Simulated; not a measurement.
# N3Ca3B, PBE: a self-consistent calculation at fixed positions

Program: an electronic-structure code (development build), plane waves with its own PAW datasets. The cell matches entry 1511018 of the Crystallography Open Database, at 1.018 times its volume per atom.

## Input

Lengths are in Å, energies in eV and positions fractional. Keys for the starting density, mixing and convergence are left out.

```yaml
crystal:
  lattice:
    - [3.570148, 0.0, 0.0]
    - [0.0, 3.570148, 0.0]
    - [0.0, 0.0, 8.261613]
  atoms:
    - { symbol: "N", position: [0.0, 0.0, 0.3354] }
    - { symbol: "N", position: [0.0, 0.0, 0.6646] }
    - { symbol: Ca, position: [0.5, 0.5, 0.2778] }
    - { symbol: Ca, position: [0.5, 0.5, 0.7222] }
    - { symbol: "N", position: [0.5, 0.5, 0.0] }
    - { symbol: Ca, position: [0.0, 0.0, 0.0] }
    - { symbol: B, position: [0.0, 0.0, 0.5] }
kpoints:
  mp_grid: { grid: [5, 5, 2], shift: [0.0, 0.0, 0.0] }
magnetization:
  spin_polarized: false
scf:
  occupations: { method: methfessel_paxton, width: 0.0356 }
  lower_state_search: "off"
hamiltonian:
  pseudopotentials: { kind: paw }
  xc: pbe
basis:
  ecutwfc: 420
```

## Result

- Free energy: -6765.9906 eV per cell, -966.5701 eV per atom (its zero depends on the PAW datasets)
- Energy extrapolated to zero smearing: -6765.9906 eV per cell
- Valence electrons: 48
- k-points at the start of the run: 12
- Spin: not polarised

Electrons near each atom are the smooth valence density's integral over a sphere (radii in Å: N 1.02, Ca 1.40, B 1.15). The spheres may overlap, only waves up to 11 Å⁻¹ are summed, and the values aren't ionic charges.

| Atom | Electrons |
|---|---|
| N 1 | 5.06 |
| N 2 | 5.06 |
| Ca 3 | 8.61 |
| Ca 4 | 8.61 |
| N 5 | 4.75 |
| Ca 6 | 8.57 |
| B 7 | 4.30 |

Long-wave Fourier components of the smooth valence density, as its integral over the cell times exp(-iG·r), in electrons:

| h k l | d, Å | Re | Im |
|---|---|---|---|
| 0 0 1 | 8.262 | 3.32 | 0.00 |
| 0 0 2 | 4.131 | -4.00 | 0.00 |
| 0 1 0 | 3.570 | -0.94 | 0.00 |
| 1 0 0 | 3.570 | -0.94 | 0.00 |
| 0 1 1 | 3.277 | -1.05 | 0.00 |
| 0 1 -1 | 3.277 | -1.05 | 0.00 |
| 1 0 1 | 3.277 | -1.05 | 0.00 |
| 1 0 -1 | 3.277 | -1.05 | 0.00 |
| 0 0 3 | 2.754 | 19.5 | 0.00 |
| 0 1 2 | 2.701 | 9.72 | 0.00 |
| 0 1 -2 | 2.701 | 9.72 | 0.00 |
| 1 0 2 | 2.701 | 9.72 | 0.00 |
| 1 0 -2 | 2.701 | 9.72 | 0.00 |
| 1 1 0 | 2.525 | 24.3 | 0.00 |

This state isn't known to be the ground state.
